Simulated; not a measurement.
# In4Ca2As4, r2SCAN: a self-consistent calculation at fixed positions

Program: an electronic-structure code (development build), plane waves with its own PAW datasets. The cell is a known structure type with other elements put in, at an estimated volume. It was generated, and needn't be a real material.

## Input

Lengths are in Å, energies in eV and positions fractional. Keys for the starting density, mixing and convergence are left out.

```yaml
crystal:
  lattice:
    - [2.086656, 3.614191, 0.0]
    - [-2.086656, 3.614191, 0.0]
    - [0.0, 0.0, 17.900306]
  atoms:
    - { symbol: In, position: [0.33333, 0.33334, 0.1736] }
    - { symbol: In, position: [0.66667, 0.66666, 0.6736] }
    - { symbol: In, position: [0.33333, 0.33334, 0.3264] }
    - { symbol: In, position: [0.66667, 0.66666, 0.8264] }
    - { symbol: Ca, position: [0.0, 0.0, 0.0] }
    - { symbol: Ca, position: [0.0, 0.0, 0.5] }
    - { symbol: As, position: [0.33333, 0.33334, 0.60916] }
    - { symbol: As, position: [0.66667, 0.66666, 0.10916] }
    - { symbol: As, position: [0.33333, 0.33334, 0.89084] }
    - { symbol: As, position: [0.66667, 0.66666, 0.39084] }
kpoints:
  mp_grid: { grid: [5, 5, 1], shift: [0.0, 0.0, 0.5] }
magnetization:
  spin_polarized: false
scf:
  occupations: { method: fermi_dirac }
  lower_state_search: "off"
hamiltonian:
  pseudopotentials: { kind: paw }
  xc: r2scan
basis:
  ecutwfc: 500
```

## Result

- Free energy: -45556.5676 eV per cell, -4555.6568 eV per atom (its zero depends on the PAW datasets)
- Energy extrapolated to zero smearing: -45556.5675 eV per cell
- Valence electrons: 132
- k-points at the start of the run: 5
- Spin: not polarised

Electrons near each atom are the smooth valence density's integral over a sphere (radii in Å: In 1.40, Ca 1.40, As 1.40). The spheres may overlap, only waves up to 11 Å⁻¹ are summed, and the values aren't ionic charges.

| Atom | Electrons |
|---|---|
| In 1 | 11.51 |
| In 2 | 11.51 |
| In 3 | 11.51 |
| In 4 | 11.51 |
| Ca 5 | 8.36 |
| Ca 6 | 8.36 |
| As 7 | 14.20 |
| As 8 | 14.20 |
| As 9 | 14.20 |
| As 10 | 14.20 |

Long-wave Fourier components of the smooth valence density, as its integral over the cell times exp(-iG·r), in electrons:

| h k l | d, Å | Re | Im |
|---|---|---|---|
| 0 0 2 | 8.950 | 1.81 | 0.00 |
| 0 0 4 | 4.475 | -44.5 | 0.00 |
| 1 0 0 | 3.614 | -27.5 | 0.00 |
| 1 1 0 | 3.614 | -27.5 | 0.00 |
| 0 1 0 | 3.614 | -27.5 | 0.00 |
| 1 0 1 | 3.543 | -1.86 | 0.00 |
| 1 0 -1 | 3.543 | 1.86 | 0.00 |
| 0 1 1 | 3.543 | -1.86 | 0.00 |
| 0 1 -1 | 3.543 | 1.86 | 0.00 |
| 1 1 1 | 3.543 | 1.86 | 0.00 |
| 1 1 -1 | 3.543 | -1.86 | 0.00 |
| 1 0 2 | 3.351 | 17.3 | 0.00 |
| 1 0 -2 | 3.351 | 17.3 | 0.00 |
| 0 1 2 | 3.351 | 17.3 | 0.00 |

This state isn't known to be the ground state.
